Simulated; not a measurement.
# Ni5Ce, PBE: a self-consistent calculation at fixed positions

Program: an electronic-structure code (development build), plane waves with its own PAW datasets. The cell is strained, with displaced atoms. It was generated, and needn't be a real material.

## Input

Lengths are in Å, energies in eV and positions fractional. Keys for the starting density, mixing and convergence are left out.

```yaml
crystal:
  lattice:
    - [2.531377, 4.173366, -0.054295]
    - [-2.498302, 4.15427, -0.126338]
    - [0.059235, -0.085749, 4.005048]
  atoms:
    - { symbol: Ni, position: [0.509727, 0.503906, 0.490905] }
    - { symbol: Ni, position: [0.483052, 0.993553, 0.497813] }
    - { symbol: Ni, position: [0.99239, 0.505705, 0.484358] }
    - { symbol: Ce, position: [0.978535, 0.006859, 0.996178] }
    - { symbol: Ni, position: [0.339642, 0.322496, 0.984289] }
    - { symbol: Ni, position: [0.667415, 0.670988, 0.98901] }
kpoints:
  mp_grid: { grid: [4, 4, 5], shift: [0.0, 0.0, 0.5] }
magnetization:
  spin_polarized: false
scf:
  occupations: { method: fermi_dirac }
  lower_state_search: "off"
hamiltonian:
  pseudopotentials: { kind: paw }
  xc: pbe
basis:
  ecutwfc: 420
```

## Result

- Free energy: -35776.1772 eV per cell, -5962.6962 eV per atom (its zero depends on the PAW datasets)
- Energy extrapolated to zero smearing: -35776.0395 eV per cell
- Valence electrons: 102
- k-points at the start of the run: 42
- Spin: not polarised

Electrons near each atom are the smooth valence density's integral over a sphere (radii in Å: Ni 1.38, Ce 1.40). The spheres may overlap, only waves up to 11 Å⁻¹ are summed, and the values aren't ionic charges.

| Atom | Electrons |
|---|---|
| Ni 1 | 17.93 |
| Ni 2 | 17.90 |
| Ni 3 | 17.87 |
| Ce 4 | 9.42 |
| Ni 5 | 17.85 |
| Ni 6 | 17.92 |

Long-wave Fourier components of the smooth valence density, as its integral over the cell times exp(-iG·r), in electrons:

| h k l | d, Å | Re | Im |
|---|---|---|---|
| 1 0 0 | 4.320 | -24.3 | 1.39 |
| 0 1 0 | 4.287 | -22.6 | 0.96 |
| 1 1 0 | 4.161 | -24.6 | -3.09 |
| 0 0 1 | 4.001 | -8.43 | 0.14 |
| 0 1 -1 | 2.997 | 5.19 | -2.79 |
| 1 1 -1 | 2.948 | 4.06 | 4.05 |
| 1 0 1 | 2.939 | 4.35 | -0.54 |
| 1 0 -1 | 2.931 | 3.55 | 2.33 |
| 0 1 1 | 2.858 | 5.69 | -0.77 |
| 1 1 1 | 2.824 | 2.82 | 3.25 |
| 1 -1 0 | 2.514 | 15.3 | -2.80 |
| 2 1 0 | 2.438 | 14.6 | 4.14 |
| 1 2 0 | 2.420 | 15.0 | -0.61 |
| 2 0 0 | 2.160 | 24.4 | 3.05 |

This state isn't known to be the ground state.
